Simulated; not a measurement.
# InI2Cs2Br4, r2SCAN: a self-consistent calculation at fixed positions

Program: an electronic-structure code (development build), plane waves with its own PAW datasets. The cell is a known structure type with other elements put in, at an estimated volume. It was generated, and needn't be a real material.

## Input

Lengths are in Å, energies in eV and positions fractional. Keys for the starting density, mixing and convergence are left out.

```yaml
crystal:
  lattice:
    - [-4.247039, 4.247039, 4.545046]
    - [4.247039, -4.247039, 4.545046]
    - [4.247039, 4.247039, -4.545046]
  atoms:
    - { symbol: In, position: [0.0, 0.0, 0.0] }
    - { symbol: I, position: [0.34815, 0.34815, 0.0] }
    - { symbol: I, position: [0.65185, 0.65185, 0.0] }
    - { symbol: Cs, position: [0.75, 0.25, 0.5] }
    - { symbol: Cs, position: [0.25, 0.75, 0.5] }
    - { symbol: Br, position: [0.20356, 0.20356, 0.40712] }
    - { symbol: Br, position: [0.20356, 0.79644, 0.0] }
    - { symbol: Br, position: [0.79644, 0.79644, 0.59288] }
    - { symbol: Br, position: [0.79644, 0.20356, 0.0] }
kpoints:
  mp_grid: { grid: [3, 3, 3], shift: [0.0, 0.0, 0.0] }
magnetization:
  spin_polarized: false
scf:
  occupations: { method: methfessel_paxton, width: 0.06 }
  lower_state_search: "off"
hamiltonian:
  pseudopotentials: { kind: paw }
  xc: r2scan
basis:
  ecutwfc: 500
```

## Result

- Free energy: -43221.2945 eV per cell, -4802.3661 eV per atom (its zero depends on the PAW datasets)
- Energy extrapolated to zero smearing: -43221.2941 eV per cell
- Valence electrons: 93
- k-points at the start of the run: 6
- Spin: not polarised

Electrons near each atom are the smooth valence density's integral over a sphere (radii in Å: In 1.40, I 1.40, Cs 1.40, Br 1.40). The spheres may overlap, only waves up to 11 Å⁻¹ are summed, and the values aren't ionic charges.

| Atom | Electrons |
|---|---|
| In 1 | 11.65 |
| I 2 | 15.11 |
| I 3 | 15.11 |
| Cs 4 | 6.67 |
| Cs 5 | 6.67 |
| Br 6 | 6.19 |
| Br 7 | 6.19 |
| Br 8 | 6.19 |
| Br 9 | 6.19 |

Long-wave Fourier components of the smooth valence density, as its integral over the cell times exp(-iG·r), in electrons:

| h k l | d, Å | Re | Im |
|---|---|---|---|
| 0 1 0 | 6.206 | 0.53 | 0.00 |
| 0 1 -1 | 6.206 | 0.53 | 0.00 |
| 1 0 0 | 6.206 | 0.53 | 0.00 |
| 1 0 -1 | 6.206 | 0.53 | 0.00 |
| 0 0 1 | 6.006 | 29.1 | 0.00 |
| 1 -1 0 | 6.006 | 29.1 | 0.00 |
| 1 1 -1 | 4.545 | 9.52 | 0.00 |
| 1 -1 1 | 4.247 | 29.6 | 0.00 |
| 1 -1 -1 | 4.247 | 29.6 | 0.00 |
| 0 2 -1 | 3.624 | 10.3 | 0.00 |
| 1 1 0 | 3.624 | 10.3 | 0.00 |
| 1 1 -2 | 3.624 | 10.3 | 0.00 |
| 2 0 -1 | 3.624 | 10.3 | 0.00 |
| 0 1 1 | 3.505 | -8.35 | 0.00 |

This state isn't known to be the ground state.
